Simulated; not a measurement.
# OCH3, r2SCAN: a self-consistent calculation at fixed positions

Program: an electronic-structure code (development build), plane waves with its own PAW datasets. The system is an isolated atom, molecule or cluster in a periodic box.

## Input

Lengths are in Å, energies in eV and positions fractional. Keys for the starting density, mixing and convergence are left out.

```yaml
crystal:
  lattice:
    - [10.95945, 0.0, 0.0]
    - [0.0, 10.776901, 0.0]
    - [0.0, 0.0, 11.168348]
  atoms:
    - { symbol: O, position: [0.535091305, 0.585926162, 0.513532581], spin: 0.0 }
    - { symbol: C, position: [0.490846922, 0.485888344, 0.458825488], spin: 1.0 }
    - { symbol: H, position: [0.585057255, 0.546877998, 0.595784843], spin: 0.0 }
    - { symbol: H, position: [0.460839923, 0.414073838, 0.524014086], spin: 0.0 }
    - { symbol: H, position: [0.414942745, 0.514142983, 0.404215157], spin: 0.0 }
kpoints:
  mp_grid: { grid: [1, 1, 1], shift: [0.0, 0.0, 0.0] }
magnetization:
  spin_polarized: true
scf:
  occupations: { method: gaussian, width: 0.0606 }
hamiltonian:
  pseudopotentials: { kind: paw }
  xc: r2scan
basis:
  ecutwfc: 500
```

## Result

- Free energy: -865.1765 eV per cell, -173.0353 eV per atom (its zero depends on the PAW datasets)
- Energy extrapolated to zero smearing: -865.1765 eV per cell
- Valence electrons: 13
- k-points at the start of the run: 1
- Spin: collinear
- Total spin moment of the cell: about 1.0 μB

Electrons near each atom are the smooth valence density's integral over a sphere (radii in Å: O 0.95, C 1.06, H 0.66). The spheres may overlap, only waves up to 11 Å⁻¹ are summed, and the values aren't ionic charges. The spin moments are the program's own, from other spheres that don't overlap.

| Atom | Electrons | Spin moment, μB |
|---|---|---|
| O 1 | 5.90 | 0.11 |
| C 2 | 4.66 | 0.15 |
| H 3 | 0.70 | 0.00 |
| H 4 | 0.86 | 0.01 |
| H 5 | 0.90 | 0.00 |

Long-wave Fourier components of the smooth valence density, as its integral over the cell times exp(-iG·r), in electrons:

| h k l | d, Å | Re | Im |
|---|---|---|---|
| 0 0 1 | 11.168 | -12.1 | -0.50 |
| 1 0 0 | 10.959 | -12.1 | 0.81 |
| 0 1 0 | 10.777 | -11.5 | 2.59 |
| 1 0 1 | 7.822 | 10.8 | -0.36 |
| 1 0 -1 | 7.822 | 11.9 | -1.27 |
| 0 1 1 | 7.755 | 10.3 | -1.93 |
| 0 1 -1 | 7.755 | 11.1 | -3.06 |
| 1 1 0 | 7.684 | 9.84 | -3.04 |
| 1 -1 0 | 7.684 | 11.6 | 1.82 |
| 1 1 1 | 6.330 | -8.30 | 2.30 |
| 1 1 -1 | 6.330 | -10.0 | 3.63 |
| 1 -1 1 | 6.330 | -10.7 | -2.10 |
| 1 -1 -1 | 6.330 | -11.0 | -1.33 |
| 0 0 2 | 5.584 | 9.92 | 0.70 |

This state isn't known to be the ground state.
